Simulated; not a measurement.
# S4Sm2, r2SCAN: a self-consistent calculation at fixed positions

Program: an electronic-structure code (development build), plane waves with its own PAW datasets. The cell is a known structure type with other elements put in, then strained and with its atoms displaced. It was generated, and needn't be a real material.

## Input

Lengths are in Å, energies in eV and positions fractional. Keys for the starting density, mixing and convergence are left out.

```yaml
crystal:
  lattice:
    - [3.796301, -0.034746, -0.070669]
    - [-0.034746, 3.888584, 0.003331]
    - [-0.144183, 0.006796, 7.896167]
  atoms:
    - { symbol: S, position: [0.013653, 0.011674, 0.001419] }
    - { symbol: S, position: [0.499874, 0.500262, 0.988627] }
    - { symbol: S, position: [0.499404, 0.010745, 0.632529] }
    - { symbol: S, position: [0.984774, 0.491117, 0.376847] }
    - { symbol: Sm, position: [0.486088, 0.998609, 0.265979] }
    - { symbol: Sm, position: [0.997945, 0.519053, 0.735139] }
kpoints:
  mp_grid: { grid: [5, 5, 3], shift: [0.0, 0.5, 0.0] }
magnetization:
  spin_polarized: false
scf:
  occupations: { method: gaussian, width: 0.0911 }
  lower_state_search: standard
hamiltonian:
  pseudopotentials: { kind: paw }
  xc: r2scan
basis:
  ecutwfc: 500
```

## Result

- Free energy: -20139.8934 eV per cell, -3356.6489 eV per atom (its zero depends on the PAW datasets)
- Energy extrapolated to zero smearing: -20139.8661 eV per cell
- Valence electrons: 56
- k-points at the start of the run: 38
- Spin: not polarised

Electrons near each atom are the smooth valence density's integral over a sphere (radii in Å: S 1.32, Sm 1.40). The spheres may overlap, only waves up to 11 Å⁻¹ are summed, and the values aren't ionic charges.

| Atom | Electrons |
|---|---|
| S 1 | 5.31 |
| S 2 | 5.30 |
| S 3 | 5.43 |
| S 4 | 5.43 |
| Sm 5 | 13.69 |
| Sm 6 | 13.74 |

Long-wave Fourier components of the smooth valence density, as its integral over the cell times exp(-iG·r), in electrons:

| h k l | d, Å | Re | Im |
|---|---|---|---|
| 0 0 1 | 7.892 | 0.36 | 0.57 |
| 0 0 2 | 3.946 | -14.1 | 0.63 |
| 0 1 0 | 3.888 | 0.05 | 0.65 |
| 1 0 0 | 3.794 | 0.02 | -0.76 |
| 0 1 1 | 3.490 | -1.00 | -15.0 |
| 0 1 -1 | 3.486 | 1.12 | 14.9 |
| 1 0 -1 | 3.470 | 0.69 | -14.8 |
| 1 0 1 | 3.371 | -0.79 | 13.7 |
| 1 0 -2 | 2.787 | 0.33 | -0.85 |
| 0 1 2 | 2.771 | -0.15 | -3.09 |
| 0 1 -2 | 2.768 | -0.42 | 0.81 |
| 1 -1 0 | 2.740 | -15.7 | -1.94 |
| 1 1 0 | 2.691 | -15.4 | -0.46 |
| 1 0 2 | 2.686 | 0.14 | 1.44 |

This state isn't known to be the ground state.
